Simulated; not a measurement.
# Ni2As2Pr, a composed functional: a self-consistent calculation at fixed positions

Program: an electronic-structure code (development build), plane waves with its own PAW datasets. The cell is a known structure type with other elements put in, at an estimated volume. It was generated, and needn't be a real material.

## Input

Lengths are in Å, energies in eV and positions fractional. Keys for the starting density, mixing and convergence are left out.

```yaml
crystal:
  lattice:
    - [0.0, 4.033701, 0.0]
    - [4.033701, 0.0, 0.0]
    - [2.01685, 2.01685, -4.844626]
  atoms:
    - { symbol: Ni, position: [0.75, 0.25, 0.5] }
    - { symbol: Ni, position: [0.25, 0.75, 0.5] }
    - { symbol: As, position: [0.375, 0.375, 0.25] }
    - { symbol: As, position: [0.625, 0.625, 0.75] }
    - { symbol: Pr, position: [0.0, 0.0, 0.0] }
kpoints:
  mp_grid: { grid: [5, 5, 4], shift: [0.5, 0.5, 0.5] }
magnetization:
  spin_polarized: false
scf:
  occupations: { method: fermi_dirac }
  lower_state_search: "off"
hamiltonian:
  pseudopotentials: { kind: paw }
  xc: { exchange: { slater: 0.38, pbe: 0.62 }, correlation: lyp }
basis:
  ecutwfc: 420
```

## Result

- Free energy: -28064.5799 eV per cell, -5612.9160 eV per atom (its zero depends on the PAW datasets)
- Energy extrapolated to zero smearing: -28064.3659 eV per cell
- Valence electrons: 79
- k-points at the start of the run: 30
- Spin: not polarised

Electrons near each atom are the smooth valence density's integral over a sphere (radii in Å: Ni 1.38, As 1.40, Pr 1.40). The spheres may overlap, only waves up to 11 Å⁻¹ are summed, and the values aren't ionic charges.

| Atom | Electrons |
|---|---|
| Ni 1 | 17.93 |
| Ni 2 | 17.93 |
| As 3 | 14.52 |
| As 4 | 14.52 |
| Pr 5 | 10.54 |

Long-wave Fourier components of the smooth valence density, as its integral over the cell times exp(-iG·r), in electrons:

| h k l | d, Å | Re | Im |
|---|---|---|---|
| 0 0 1 | 4.845 | -23.0 | 0.00 |
| 0 1 0 | 3.724 | -8.79 | 0.00 |
| 0 1 1 | 3.724 | -8.79 | 0.00 |
| 1 0 0 | 3.724 | -8.79 | 0.00 |
| 1 0 1 | 3.724 | -8.79 | 0.00 |
| 1 1 1 | 2.852 | -2.07 | 0.00 |
| 1 -1 0 | 2.852 | -2.07 | 0.00 |
| 0 1 2 | 2.521 | 16.7 | 0.00 |
| 0 1 -1 | 2.521 | 16.7 | 0.00 |
| 1 0 2 | 2.521 | 16.7 | 0.00 |
| 1 0 -1 | 2.521 | 16.7 | 0.00 |
| 1 1 0 | 2.458 | 28.4 | 0.00 |
| 1 1 2 | 2.458 | 28.4 | 0.00 |
| 1 -1 1 | 2.458 | 28.4 | 0.00 |

This state isn't known to be the ground state.
